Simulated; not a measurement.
# In8Pt2, r2SCAN: a self-consistent calculation at fixed positions

Program: an electronic-structure code (development build), plane waves with its own PAW datasets. The cell is a known structure type with other elements put in, then strained and with its atoms displaced. It was generated, and needn't be a real material.

## Input

Lengths are in Å, energies in eV and positions fractional. Keys for the starting density, mixing and convergence are left out.

```yaml
crystal:
  lattice:
    - [6.421919, -0.005827, 0.037006]
    - [-0.005827, 6.456263, 0.064201]
    - [0.033197, 0.057593, 5.612061]
  atoms:
    - { symbol: In, position: [0.161986, 0.62143, 0.291155] }
    - { symbol: In, position: [0.326692, 0.122712, 0.216622] }
    - { symbol: In, position: [0.819003, 0.279557, 0.216944] }
    - { symbol: In, position: [0.717989, 0.811818, 0.237904] }
    - { symbol: In, position: [0.166197, 0.346024, 0.731165] }
    - { symbol: In, position: [0.333129, 0.829308, 0.773598] }
    - { symbol: In, position: [0.831942, 0.696063, 0.785538] }
    - { symbol: In, position: [0.658507, 0.18332, 0.778313] }
    - { symbol: Pt, position: [0.008131, 0.013058, 0.99579] }
    - { symbol: Pt, position: [0.444449, 0.476294, 0.981813] }
kpoints:
  mp_grid: { grid: [3, 3, 3], shift: [0.5, 0.0, 0.5] }
magnetization:
  spin_polarized: false
scf:
  occupations: { method: fermi_dirac, width: 0.0244 }
  lower_state_search: "off"
hamiltonian:
  pseudopotentials: { kind: paw }
  xc: r2scan
basis:
  ecutwfc: 500
```

## Result

- Free energy: -69968.8564 eV per cell, -6996.8856 eV per atom (its zero depends on the PAW datasets)
- Energy extrapolated to zero smearing: -69968.8513 eV per cell
- Valence electrons: 140
- k-points at the start of the run: 14
- Spin: not polarised

Electrons near each atom are the smooth valence density's integral over a sphere (radii in Å: In 1.40, Pt 1.40). The spheres may overlap, only waves up to 11 Å⁻¹ are summed, and the values aren't ionic charges.

| Atom | Electrons |
|---|---|
| In 1 | 11.44 |
| In 2 | 11.56 |
| In 3 | 11.60 |
| In 4 | 11.51 |
| In 5 | 11.59 |
| In 6 | 11.51 |
| In 7 | 11.50 |
| In 8 | 11.55 |
| Pt 9 | 17.38 |
| Pt 10 | 17.25 |

Long-wave Fourier components of the smooth valence density, as its integral over the cell times exp(-iG·r), in electrons:

| h k l | d, Å | Re | Im |
|---|---|---|---|
| 0 1 0 | 6.455 | 2.06 | -3.47 |
| 1 0 0 | 6.422 | 3.56 | -4.85 |
| 0 0 1 | 5.611 | 38.0 | 2.41 |
| 1 -1 0 | 4.557 | 11.3 | 4.45 |
| 1 1 0 | 4.548 | 8.76 | 10.0 |
| 0 1 1 | 4.278 | 3.70 | -8.22 |
| 1 0 1 | 4.250 | 0.87 | -3.79 |
| 1 0 -1 | 4.201 | -4.41 | 4.51 |
| 0 1 -1 | 4.193 | 5.50 | -1.66 |
| 1 1 1 | 3.573 | 22.3 | 2.86 |
| 1 -1 -1 | 3.548 | 23.9 | -1.84 |
| 1 -1 1 | 3.527 | 24.4 | -0.45 |
| 1 1 -1 | 3.495 | 22.8 | -0.56 |
| 0 2 0 | 3.228 | -8.68 | -2.73 |

This state isn't known to be the ground state.
